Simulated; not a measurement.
# ZrRh3, a composed functional: a self-consistent calculation at fixed positions

Program: an electronic-structure code (development build), plane waves with its own PAW datasets. The cell is disordered. It was generated, and needn't be a real material.

## Input

Lengths are in Å, energies in eV and positions fractional. Keys for the starting density, mixing and convergence are left out.

```yaml
crystal:
  lattice:
    - [4.578232, 0.13103, -0.279843]
    - [1.080106, 4.320179, 0.409151]
    - [-0.316618, 0.806342, 3.457033]
  atoms:
    - { symbol: Zr, position: [0.01752, 0.965343, 0.092935] }
    - { symbol: Rh, position: [0.555797, 0.430859, 0.514726] }
    - { symbol: Rh, position: [0.06404, 0.374583, 0.449759] }
    - { symbol: Rh, position: [0.50999, 0.874715, 0.787137] }
kpoints:
  mp_grid: { grid: [4, 5, 5], shift: [0.5, 0.5, 0.5] }
magnetization:
  spin_polarized: false
scf:
  occupations: { method: fermi_dirac, width: 0.0685 }
  lower_state_search: "off"
hamiltonian:
  pseudopotentials: { kind: paw }
  xc: { exchange: r2scan, correlation: pbe }
basis:
  ecutwfc: 500
```

## Result

- Free energy: -23437.8653 eV per cell, -5859.4663 eV per atom (its zero depends on the PAW datasets)
- Energy extrapolated to zero smearing: -23437.8407 eV per cell
- Valence electrons: 63
- k-points at the start of the run: 50
- Spin: not polarised

Electrons near each atom are the smooth valence density's integral over a sphere (radii in Å: Zr 1.40, Rh 1.40). The spheres may overlap, only waves up to 11 Å⁻¹ are summed, and the values aren't ionic charges.

| Atom | Electrons |
|---|---|
| Zr 1 | 10.37 |
| Rh 2 | 16.79 |
| Rh 3 | 16.94 |
| Rh 4 | 16.62 |

Long-wave Fourier components of the smooth valence density, as its integral over the cell times exp(-iG·r), in electrons:

| h k l | d, Å | Re | Im |
|---|---|---|---|
| 1 0 0 | 4.304 | -5.54 | -0.73 |
| 0 1 0 | 4.060 | -4.19 | -3.89 |
| 1 1 0 | 3.580 | -1.30 | -11.0 |
| 0 0 1 | 3.320 | -14.3 | 5.12 |
| 0 1 1 | 3.144 | 15.5 | 20.9 |
| 1 0 -1 | 2.989 | 5.71 | 17.5 |
| 1 -1 0 | 2.571 | 1.52 | 7.55 |
| 1 1 1 | 2.570 | 6.48 | -4.25 |
| 1 -1 -1 | 2.508 | 3.39 | 5.28 |
| 1 0 1 | 2.374 | -0.04 | -13.7 |
| 1 1 -1 | 2.318 | -3.46 | 6.51 |
| 0 1 -1 | 2.228 | 22.9 | 6.15 |
| 2 1 0 | 2.217 | -5.41 | 6.81 |
| 2 0 0 | 2.152 | 21.7 | -11.9 |

This state isn't known to be the ground state.
